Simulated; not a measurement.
# Zn2K2Si2, HSE06: a self-consistent calculation at fixed positions

Program: an electronic-structure code (development build), plane waves with its own PAW datasets. The cell is a known structure type with other elements put in, at an estimated volume. It was generated, and needn't be a real material.

## Input

Lengths are in Å, energies in eV and positions fractional. Keys for the starting density, mixing and convergence are left out.

```yaml
crystal:
  lattice:
    - [4.581309, 0.0, 0.0]
    - [0.0, 4.581309, 0.0]
    - [0.0, 0.0, 7.72838]
  atoms:
    - { symbol: Zn, position: [0.75, 0.25, 0.5] }
    - { symbol: Zn, position: [0.25, 0.75, 0.5] }
    - { symbol: K, position: [0.25, 0.25, 0.153] }
    - { symbol: K, position: [0.75, 0.75, 0.847] }
    - { symbol: Si, position: [0.25, 0.25, 0.721] }
    - { symbol: Si, position: [0.75, 0.75, 0.279] }
kpoints:
  mp_grid: { grid: [2, 2, 1], shift: [0, 0, 0] }
magnetization:
  spin_polarized: false
scf:
  occupations: { method: gaussian, width: 0.0461 }
hamiltonian:
  pseudopotentials: { kind: paw }
  xc: hse06
basis:
  ecutwfc: 420
```

## Result

The hybrid ran on the mesh above. Its free energy and density were then corrected to a 4×4×3 mesh, by adding the change that a PBE run showed between the two meshes.

- Free energy: -10986.0251 eV per cell, -1831.0042 eV per atom (its zero depends on the PAW datasets)
- Valence electrons: 50
- k-points at the start of the run: 3
- Spin: not polarised

Electrons near each atom are the smooth valence density's integral over a sphere (radii in Å: Zn 1.40, K 1.40, Si 1.40). The spheres may overlap, only waves up to 11 Å⁻¹ are summed, and the values aren't ionic charges.

| Atom | Electrons |
|---|---|
| Zn 1 | 10.90 |
| Zn 2 | 10.90 |
| K 3 | 7.86 |
| K 4 | 7.86 |
| Si 5 | 2.94 |
| Si 6 | 2.94 |

Long-wave Fourier components of the smooth valence density, as its integral over the cell times exp(-iG·r), in electrons:

| h k l | d, Å | Re | Im |
|---|---|---|---|
| 0 0 1 | 7.728 | -14.5 | 0.00 |
| 0 1 1 | 3.941 | -6.29 | 0.00 |
| 0 1 -1 | 3.941 | 6.29 | 0.00 |
| 1 0 1 | 3.941 | -6.29 | 0.00 |
| 1 0 -1 | 3.941 | 6.29 | 0.00 |
| 0 0 2 | 3.864 | 11.1 | 0.00 |
| 1 1 0 | 3.240 | 4.09 | 0.00 |
| 1 -1 0 | 3.240 | -4.09 | 0.00 |
| 1 1 1 | 2.988 | -22.2 | 0.00 |
| 1 1 -1 | 2.988 | -22.2 | 0.00 |
| 1 -1 1 | 2.988 | 22.2 | 0.00 |
| 1 -1 -1 | 2.988 | 22.2 | 0.00 |
| 0 1 2 | 2.954 | -9.98 | 0.00 |
| 0 1 -2 | 2.954 | 9.98 | 0.00 |

This state isn't known to be the ground state.
